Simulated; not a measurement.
# ScO2Cu, a composed functional: a self-consistent calculation at fixed positions

Program: an electronic-structure code (development build), plane waves with its own PAW datasets. The cell is strained, with displaced atoms. It was generated, and needn't be a real material.

## Input

Lengths are in Å, energies in eV and positions fractional. Keys for the starting density, mixing and convergence are left out.

```yaml
crystal:
  lattice:
    - [1.621421, 2.812695, -0.004422]
    - [-1.628048, 2.816521, 0.002666]
    - [-1.638397, 0.938316, 5.766369]
  atoms:
    - { symbol: Sc, position: [0.530511, 0.9525, 0.517692] }
    - { symbol: O, position: [0.100975, 0.785805, 0.320449] }
    - { symbol: O, position: [0.904275, 0.210837, 0.688419] }
    - { symbol: Cu, position: [0.018708, 0.988799, 0.005219], spin: 1.0 }
kpoints:
  mp_grid: { grid: [4, 4, 2], shift: [0, 0, 0] }
magnetization:
  spin_polarized: true
scf:
  occupations: { method: fermi_dirac, width: 0.0324 }
hamiltonian:
  pseudopotentials: { kind: paw }
  xc: { exchange: pbe, correlation: pbe, exx: { coeff: 0.308 } }
basis:
  ecutwfc: 420
```

## Result

The hybrid ran on the mesh above. Its free energy and density were then corrected to a 6×7×3 mesh, by adding the change that a PBE run showed between the two meshes.

- Free energy: -9900.0368 eV per cell, -2475.0092 eV per atom (its zero depends on the PAW datasets)
- Valence electrons: 42
- k-points at the start of the run: 20
- Spin: collinear, with every site's spin moment under 0.01 μB

Electrons near each atom are the smooth valence density's integral over a sphere (radii in Å: Sc 1.40, O 0.95, Cu 1.40). The spheres may overlap, only waves up to 11 Å⁻¹ are summed, and the values aren't ionic charges.

| Atom | Electrons |
|---|---|
| Sc 1 | 9.78 |
| O 2 | 5.78 |
| O 3 | 5.83 |
| Cu 4 | 19.09 |

Long-wave Fourier components of the smooth valence density, as its integral over the cell times exp(-iG·r), in electrons:

| h k l | d, Å | Re | Im |
|---|---|---|---|
| 0 0 1 | 5.763 | 3.96 | 0.52 |
| 0 0 2 | 2.881 | 14.3 | -1.93 |
| 0 1 1 | 2.782 | 15.2 | -0.68 |
| 1 1 0 | 2.778 | 14.8 | -1.33 |
| 1 0 0 | 2.773 | 15.3 | -0.64 |
| 1 0 -1 | 2.677 | 21.0 | -1.61 |
| 1 1 1 | 2.676 | 21.9 | -1.20 |
| 0 1 0 | 2.676 | 21.1 | 2.63 |
| 0 1 2 | 2.364 | 11.3 | 0.76 |
| 1 1 -1 | 2.359 | 11.0 | 0.74 |
| 1 0 1 | 2.352 | 11.0 | -3.12 |
| 1 0 -2 | 2.186 | 0.98 | -1.06 |
| 1 1 2 | 2.182 | 0.84 | -0.41 |
| 0 1 -1 | 2.180 | 1.28 | -0.80 |

This state isn't known to be the ground state.
